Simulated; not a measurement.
# Au4In6Rb, r2SCAN: a self-consistent calculation at fixed positions

Program: an electronic-structure code (development build), plane waves with its own PAW datasets. The cell matches entry 4339090 of the Crystallography Open Database, at 1.049 times its volume per atom.

## Input

Lengths are in Å, energies in eV and positions fractional. Keys for the starting density, mixing and convergence are left out.

```yaml
crystal:
  lattice:
    - [8.207929, 0.0, 0.0]
    - [-4.103964, 7.108279, 0.0]
    - [0.0, 0.0, 4.557398]
  atoms:
    - { symbol: Au, position: [0.3333, 0.6667, 0.0] }
    - { symbol: Au, position: [0.79309, 0.20691, 0.5] }
    - { symbol: Au, position: [0.41382, 0.20691, 0.5] }
    - { symbol: Au, position: [0.79309, 0.58618, 0.5] }
    - { symbol: In, position: [0.1965, 0.8035, 0.5] }
    - { symbol: In, position: [0.607, 0.8035, 0.5] }
    - { symbol: In, position: [0.1965, 0.393, 0.5] }
    - { symbol: In, position: [0.53468, 0.46532, 0.0] }
    - { symbol: In, position: [0.93064, 0.46532, 0.0] }
    - { symbol: In, position: [0.53468, 0.06936, 0.0] }
    - { symbol: Rb, position: [0.0, 0.0, 0.0] }
kpoints:
  mp_grid: { grid: [3, 3, 4], shift: [0.0, 0.0, 0.5] }
magnetization:
  spin_polarized: false
scf:
  occupations: { method: gaussian, width: 0.0255 }
  lower_state_search: "off"
hamiltonian:
  pseudopotentials: { kind: paw }
  xc: r2scan
basis:
  ecutwfc: 500
```

## Result

- Free energy: -89606.4803 eV per cell, -8146.0437 eV per atom (its zero depends on the PAW datasets)
- Energy extrapolated to zero smearing: -89606.4803 eV per cell
- Valence electrons: 163
- k-points at the start of the run: 8
- Spin: not polarised

Electrons near each atom are the smooth valence density's integral over a sphere (radii in Å: Au 1.40, In 1.40, Rb 1.40). The spheres may overlap, only waves up to 11 Å⁻¹ are summed, and the values aren't ionic charges.

| Atom | Electrons |
|---|---|
| Au 1 | 17.91 |
| Au 2 | 17.86 |
| Au 3 | 17.86 |
| Au 4 | 17.86 |
| In 5 | 11.40 |
| In 6 | 11.40 |
| In 7 | 11.40 |
| In 8 | 11.42 |
| In 9 | 11.42 |
| In 10 | 11.42 |
| Rb 11 | 7.49 |

Long-wave Fourier components of the smooth valence density, as its integral over the cell times exp(-iG·r), in electrons:

| h k l | d, Å | Re | Im |
|---|---|---|---|
| 0 1 0 | 7.108 | -20.2 | -4.72 |
| 1 0 0 | 7.108 | -20.2 | 4.72 |
| 1 -1 0 | 7.108 | -20.2 | -4.72 |
| 0 0 1 | 4.557 | -24.5 | 0.00 |
| 1 1 0 | 4.104 | 1.57 | 0.00 |
| 1 -2 0 | 4.104 | 1.57 | 0.01 |
| 2 -1 0 | 4.104 | 1.57 | 0.01 |
| 0 1 1 | 3.837 | -5.56 | 12.7 |
| 0 1 -1 | 3.837 | -5.56 | 12.7 |
| 1 0 1 | 3.837 | -5.56 | -12.7 |
| 1 0 -1 | 3.837 | -5.56 | -12.7 |
| 1 -1 1 | 3.837 | -5.57 | 12.7 |
| 1 -1 -1 | 3.837 | -5.57 | 12.7 |
| 0 2 0 | 3.554 | -8.79 | -17.5 |

This state isn't known to be the ground state.
